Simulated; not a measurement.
# B, r2SCAN: a self-consistent calculation at fixed positions

Program: an electronic-structure code (development build), plane waves with its own PAW datasets. The system is an isolated atom, molecule or cluster in a periodic box.

## Input

Lengths are in Å, energies in eV and positions fractional. Keys for the starting density, mixing and convergence are left out.

```yaml
crystal:
  lattice:
    - [9.434931, 0.0, 0.0]
    - [0.0, 8.779238, 0.0]
    - [0.0, 0.0, 9.170501]
  atoms:
    - { symbol: B, position: [0.5, 0.5, 0.5], spin: 1.0 }
kpoints:
  mp_grid: { grid: [1, 1, 1], shift: [0.0, 0.0, 0.0] }
magnetization:
  spin_polarized: true
scf:
  occupations: { method: gaussian, width: 0.1665 }
hamiltonian:
  pseudopotentials: { kind: paw }
  xc: r2scan
basis:
  ecutwfc: 500
```

## Result

- Free energy: -150.3628 eV per cell, -150.3628 eV per atom (its zero depends on the PAW datasets)
- Energy extrapolated to zero smearing: -150.3628 eV per cell
- Valence electrons: 3
- k-points at the start of the run: 1 (the crystal's symmetry wasn't imposed)
- Spin: collinear
- Total spin moment of the cell: about 1.0 μB

Electrons near each atom are the smooth valence density's integral over a sphere (radii in Å: B 1.15). The spheres may overlap, only waves up to 11 Å⁻¹ are summed, and the values aren't ionic charges. The spin moments are the program's own, from other spheres that don't overlap.

| Atom | Electrons | Spin moment, μB |
|---|---|---|
| B 1 | 1.89 | 1.00 |

Long-wave Fourier components of the smooth valence density, as its integral over the cell times exp(-iG·r), in electrons:

| h k l | d, Å | Re | Im |
|---|---|---|---|
| 1 0 0 | 9.435 | -2.68 | 0.00 |
| 0 0 1 | 9.171 | -2.68 | 0.00 |
| 0 1 0 | 8.779 | -2.69 | 0.00 |
| 1 0 1 | 6.576 | 2.30 | 0.00 |
| 1 0 -1 | 6.576 | 2.50 | 0.00 |
| 1 1 0 | 6.427 | 2.34 | 0.00 |
| 1 -1 0 | 6.427 | 2.47 | 0.00 |
| 0 1 1 | 6.342 | 2.35 | 0.00 |
| 0 1 -1 | 6.342 | 2.47 | 0.00 |
| 1 1 1 | 5.263 | -1.96 | 0.00 |
| 1 1 -1 | 5.263 | -2.25 | 0.00 |
| 1 -1 1 | 5.263 | -2.18 | 0.00 |
| 1 -1 -1 | 5.263 | -2.26 | 0.00 |
| 2 0 0 | 4.718 | 1.94 | 0.00 |

This state isn't known to be the ground state.
